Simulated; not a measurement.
# Sr2Cr2S4, LDA with spin-orbit coupling: a self-consistent calculation at fixed positions

Program: an electronic-structure code (development build), plane waves with its own PAW datasets. The cell is a known structure type with other elements put in, at an estimated volume. It was generated, and needn't be a real material.

## Input

Lengths are in Å, energies in eV and positions fractional. Keys for the starting density, mixing and convergence are left out.

```yaml
crystal:
  lattice:
    - [4.142025, 0.0, 0.0]
    - [0.0, 4.660969, 0.0]
    - [0.0, 0.0, 9.180099]
  atoms:
    - { symbol: Sr, position: [0.25, 0.75, 0.32245] }
    - { symbol: Sr, position: [0.75, 0.25, 0.67755] }
    - { symbol: Cr, position: [0.75, 0.25, 0.0906], spin: 3, spin_axis: [0.0, 0.0, 1.0] }
    - { symbol: Cr, position: [0.25, 0.75, 0.9094], spin: -3, spin_axis: [0.0, 0.0, 1.0] }
    - { symbol: S, position: [0.75, 0.75, 0.0557] }
    - { symbol: S, position: [0.25, 0.25, 0.9443] }
    - { symbol: S, position: [0.75, 0.25, 0.3473] }
    - { symbol: S, position: [0.25, 0.75, 0.6527] }
kpoints:
  mp_grid: { grid: [4, 4, 2], shift: [0.5, 0.0, 0.0] }
magnetization:
  noncollinear: true
  spin_orbit: true
scf:
  occupations: { method: gaussian, width: 0.1391 }
hamiltonian:
  pseudopotentials: { kind: paw_fr }
  xc: lda
basis:
  ecutwfc: 420
```

## Result

- Free energy: -17023.8569 eV per cell, -2127.9821 eV per atom (its zero depends on the PAW datasets)
- Energy extrapolated to zero smearing: -17023.8361 eV per cell
- Valence electrons: 72
- k-points at the start of the run: 12
- Spin: spinor wavefunctions
- Total spin moment of the cell: about (0.0, 0.0, 0.0) μB

Electrons near each atom are the smooth valence density's integral over a sphere (radii in Å: Sr 1.40, Cr 1.40, S 1.32). The spheres may overlap, only waves up to 11 Å⁻¹ are summed, and the values aren't ionic charges. The spin moments are the program's own, under a smooth weight round each atom that overlaps its neighbours', so an atom can show some of a neighbour's spin and they needn't add up to the total.

| Atom | Electrons | Spin moment (x, y, z), μB |
|---|---|---|
| Sr 1 | 7.99 | 0.00, 0.00, 0.00 |
| Sr 2 | 7.99 | 0.00, 0.00, 0.00 |
| Cr 3 | 13.43 | 0.00, 0.00, 2.90 |
| Cr 4 | 13.43 | 0.00, 0.00, -2.90 |
| S 5 | 5.51 | 0.00, 0.00, 0.03 |
| S 6 | 5.51 | 0.00, 0.00, -0.03 |
| S 7 | 5.34 | 0.00, 0.00, 0.05 |
| S 8 | 5.34 | 0.00, 0.00, -0.05 |

Long-wave Fourier components of the smooth valence density, as its integral over the cell times exp(-iG·r), in electrons:

| h k l | d, Å | Re | Im |
|---|---|---|---|
| 0 0 1 | 9.180 | 18.5 | 0.00 |
| 0 0 2 | 4.590 | 4.95 | 0.00 |
| 0 1 1 | 4.156 | -4.60 | 0.00 |
| 0 1 -1 | 4.156 | 4.60 | 0.00 |
| 1 0 1 | 3.776 | 9.55 | 0.00 |
| 1 0 -1 | 3.776 | -9.55 | 0.00 |
| 0 1 2 | 3.270 | -16.3 | 0.00 |
| 0 1 -2 | 3.270 | 16.3 | 0.00 |
| 1 1 0 | 3.096 | 28.7 | 0.00 |
| 1 -1 0 | 3.096 | -28.7 | 0.00 |
| 1 0 2 | 3.075 | 23.2 | 0.00 |
| 1 0 -2 | 3.075 | -23.2 | 0.00 |
| 0 0 3 | 3.060 | 14.7 | 0.00 |
| 1 1 1 | 2.934 | 3.92 | 0.00 |

This state isn't known to be the ground state.
